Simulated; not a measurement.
# Rb3F6Hg, PBE with spin-orbit coupling: a self-consistent calculation at fixed positions

Program: an electronic-structure code (development build), plane waves with its own PAW datasets. The cell is a known structure type with other elements put in, then strained and with its atoms displaced. It was generated, and needn't be a real material.

## Input

Lengths are in Å, energies in eV and positions fractional. Keys for the starting density, mixing and convergence are left out.

```yaml
crystal:
  lattice:
    - [-0.150767, 6.556901, -0.038298]
    - [6.673909, -0.150767, -0.029117]
    - [3.282595, 3.23072, -4.781286]
  atoms:
    - { symbol: Rb, position: [0.51293, 0.50348, 0.995046] }
    - { symbol: F, position: [0.210733, 0.203897, 0.587692] }
    - { symbol: F, position: [0.793385, 0.798913, 0.431064] }
    - { symbol: Rb, position: [0.753736, 0.255775, 0.483046] }
    - { symbol: Rb, position: [0.252198, 0.742192, 0.501191] }
    - { symbol: F, position: [0.001589, 0.275417, 0.007095] }
    - { symbol: F, position: [0.295223, 0.010032, 0.993684] }
    - { symbol: F, position: [0.987618, 0.715438, 0.014457] }
    - { symbol: F, position: [0.719137, 0.006464, 0.001528] }
    - { symbol: Hg, position: [0.003626, 0.999155, 0.985141] }
kpoints:
  mp_grid: { grid: [4, 4, 4], shift: [0.0, 0.0, 0.5] }
magnetization:
  noncollinear: true
  spin_orbit: true
scf:
  occupations: { method: fermi_dirac }
hamiltonian:
  pseudopotentials: { kind: paw_fr }
  xc: pbe
basis:
  ecutwfc: 420
```

## Result

- Free energy: -28507.0852 eV per cell, -2850.7085 eV per atom (its zero depends on the PAW datasets)
- Energy extrapolated to zero smearing: -28507.0267 eV per cell
- Valence electrons: 89
- k-points at the start of the run: 32
- Spin: spinor wavefunctions, with every site's spin moment under 0.01 μB

Electrons near each atom are the smooth valence density's integral over a sphere (radii in Å: Rb 1.40, F 0.96, Hg 1.40). The spheres may overlap, only waves up to 11 Å⁻¹ are summed, and the values aren't ionic charges.

| Atom | Electrons |
|---|---|
| Rb 1 | 7.45 |
| F 2 | 6.81 |
| F 3 | 6.71 |
| Rb 4 | 7.47 |
| Rb 5 | 7.46 |
| F 6 | 6.76 |
| F 7 | 6.75 |
| F 8 | 6.84 |
| F 9 | 6.82 |
| Hg 10 | 20.17 |

Long-wave Fourier components of the smooth valence density, as its integral over the cell times exp(-iG·r), in electrons:

| h k l | d, Å | Re | Im |
|---|---|---|---|
| 0 1 1 | 5.481 | 23.5 | 0.93 |
| 0 1 0 | 5.434 | 24.2 | -0.56 |
| 1 0 1 | 5.423 | 24.2 | 0.87 |
| 1 0 0 | 5.362 | 23.7 | 0.74 |
| 1 -1 0 | 4.784 | 18.0 | -0.60 |
| 0 0 1 | 4.747 | 24.0 | 1.03 |
| 1 1 1 | 4.570 | 16.9 | -0.56 |
| 1 -1 1 | 3.373 | 13.2 | 1.64 |
| 1 -1 -1 | 3.366 | 12.6 | -3.40 |
| 0 2 1 | 3.334 | 40.0 | 0.12 |
| 1 1 2 | 3.317 | 12.1 | 4.60 |
| 2 0 1 | 3.276 | 40.0 | -0.07 |
| 1 1 0 | 3.269 | 11.6 | -0.48 |
| 1 -2 -1 | 2.887 | -3.49 | -1.70 |

A later search on this cell and these settings reached a state 1.5 meV per atom lower, so the state above isn't the ground state.
